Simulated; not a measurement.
# Zn6S4, a composed functional: a self-consistent calculation at fixed positions

Program: an electronic-structure code (development build), plane waves with its own PAW datasets. The cell is a known structure type with other elements put in, at an estimated volume. It was generated, and needn't be a real material.

## Input

Lengths are in Å, energies in eV and positions fractional. Keys for the starting density, mixing and convergence are left out.

```yaml
crystal:
  lattice:
    - [5.840294, 0.0, 0.0]
    - [0.0, 5.840294, 0.0]
    - [0.0, 0.0, 5.840294]
  atoms:
    - { symbol: Zn, position: [0.0, 0.5, 0.5] }
    - { symbol: Zn, position: [0.0, 0.5, 0.0] }
    - { symbol: Zn, position: [0.5, 0.0, 0.5] }
    - { symbol: Zn, position: [0.0, 0.0, 0.5] }
    - { symbol: Zn, position: [0.5, 0.0, 0.0] }
    - { symbol: Zn, position: [0.5, 0.5, 0.0] }
    - { symbol: S, position: [0.25, 0.25, 0.25] }
    - { symbol: S, position: [0.25, 0.75, 0.75] }
    - { symbol: S, position: [0.75, 0.75, 0.25] }
    - { symbol: S, position: [0.75, 0.25, 0.75] }
kpoints:
  mp_grid: { grid: [3, 3, 3], shift: [0.0, 0.0, 0.0] }
magnetization:
  spin_polarized: false
scf:
  occupations: { method: fermi_dirac }
  lower_state_search: "off"
hamiltonian:
  pseudopotentials: { kind: paw }
  xc: { exchange: rpbe, correlation: lyp }
basis:
  ecutwfc: 420
```

## Result

- Free energy: -23576.3081 eV per cell, -2357.6308 eV per atom (its zero depends on the PAW datasets)
- Energy extrapolated to zero smearing: -23576.2688 eV per cell
- Valence electrons: 96
- k-points at the start of the run: 4
- Spin: not polarised

Electrons near each atom are the smooth valence density's integral over a sphere (radii in Å: Zn 1.40, S 1.32). The spheres may overlap, only waves up to 11 Å⁻¹ are summed, and the values aren't ionic charges.

| Atom | Electrons |
|---|---|
| Zn 1 | 11.23 |
| Zn 2 | 11.23 |
| Zn 3 | 11.23 |
| Zn 4 | 11.23 |
| Zn 5 | 11.23 |
| Zn 6 | 11.23 |
| S 7 | 5.43 |
| S 8 | 5.43 |
| S 9 | 5.43 |
| S 10 | 5.43 |

Long-wave Fourier components of the smooth valence density, as its integral over the cell times exp(-iG·r), in electrons:

| h k l | d, Å | Re | Im |
|---|---|---|---|
| 0 1 1 | 4.130 | -19.3 | 0.00 |
| 0 1 -1 | 4.130 | -19.3 | 0.00 |
| 1 0 1 | 4.130 | -19.3 | 0.00 |
| 1 0 -1 | 4.130 | -19.3 | 0.00 |
| 1 1 0 | 4.130 | -19.3 | 0.00 |
| 1 -1 0 | 4.130 | -19.3 | 0.00 |
| 1 1 1 | 3.372 | 0.00 | 12.7 |
| 1 1 -1 | 3.372 | 0.00 | -12.7 |
| 1 -1 1 | 3.372 | 0.00 | -12.7 |
| 1 -1 -1 | 3.372 | 0.00 | 12.7 |
| 0 0 2 | 2.920 | 39.8 | 0.00 |
| 0 2 0 | 2.920 | 39.8 | 0.00 |
| 2 0 0 | 2.920 | 39.8 | 0.00 |
| 1 1 2 | 2.384 | -14.6 | 0.00 |

This state isn't known to be the ground state.
